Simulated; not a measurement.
# Zn2Ho2As2, PBE: a self-consistent calculation at fixed positions

Program: an electronic-structure code (development build), plane waves with its own PAW datasets. The cell is a known structure type with other elements put in, at an estimated volume. It was generated, and needn't be a real material.

## Input

Lengths are in Å, energies in eV and positions fractional. Keys for the starting density, mixing and convergence are left out.

```yaml
crystal:
  lattice:
    - [4.136285, 0.0, 0.0]
    - [0.0, 4.136285, 0.0]
    - [0.0, 0.0, 6.954786]
  atoms:
    - { symbol: Zn, position: [0.0, 0.0, 0.0] }
    - { symbol: Zn, position: [0.5, 0.5, 0.0] }
    - { symbol: Ho, position: [0.5, 0.0, 0.76] }
    - { symbol: Ho, position: [0.0, 0.5, 0.24] }
    - { symbol: As, position: [0.5, 0.0, 0.24] }
    - { symbol: As, position: [0.0, 0.5, 0.76] }
kpoints:
  mp_grid: { grid: [4, 4, 3], shift: [0.0, 0.0, 0.5] }
magnetization:
  spin_polarized: false
scf:
  occupations: { method: fermi_dirac, width: 0.0171 }
  lower_state_search: "off"
hamiltonian:
  pseudopotentials: { kind: paw }
  xc: pbe
basis:
  ecutwfc: 420
```

## Result

- Free energy: -38985.5512 eV per cell, -6497.5919 eV per atom (its zero depends on the PAW datasets)
- Energy extrapolated to zero smearing: -38985.5083 eV per cell
- Valence electrons: 96
- k-points at the start of the run: 12
- Spin: not polarised

Electrons near each atom are the smooth valence density's integral over a sphere (radii in Å: Zn 1.40, Ho 1.40, As 1.40). The spheres may overlap, only waves up to 11 Å⁻¹ are summed, and the values aren't ionic charges.

| Atom | Electrons |
|---|---|
| Zn 1 | 11.73 |
| Zn 2 | 11.73 |
| Ho 3 | 19.26 |
| Ho 4 | 19.26 |
| As 5 | 14.22 |
| As 6 | 14.22 |

Long-wave Fourier components of the smooth valence density, as its integral over the cell times exp(-iG·r), in electrons:

| h k l | d, Å | Re | Im |
|---|---|---|---|
| 0 0 1 | 6.955 | 26.3 | 0.00 |
| 0 1 1 | 3.555 | 0.00 | 7.91 |
| 0 1 -1 | 3.555 | 0.00 | -7.91 |
| 1 0 1 | 3.555 | 0.00 | -7.91 |
| 1 0 -1 | 3.555 | 0.00 | 7.91 |
| 0 0 2 | 3.477 | -33.5 | 0.00 |
| 1 1 0 | 2.925 | -29.7 | 0.00 |
| 1 -1 0 | 2.925 | -29.7 | 0.00 |
| 1 1 1 | 2.696 | 13.0 | 0.00 |
| 1 1 -1 | 2.696 | 13.0 | 0.00 |
| 1 -1 1 | 2.696 | 13.0 | 0.00 |
| 1 -1 -1 | 2.696 | 13.0 | 0.00 |
| 0 1 2 | 2.662 | 0.00 | 0.99 |
| 0 1 -2 | 2.662 | 0.00 | -0.99 |

This state isn't known to be the ground state.
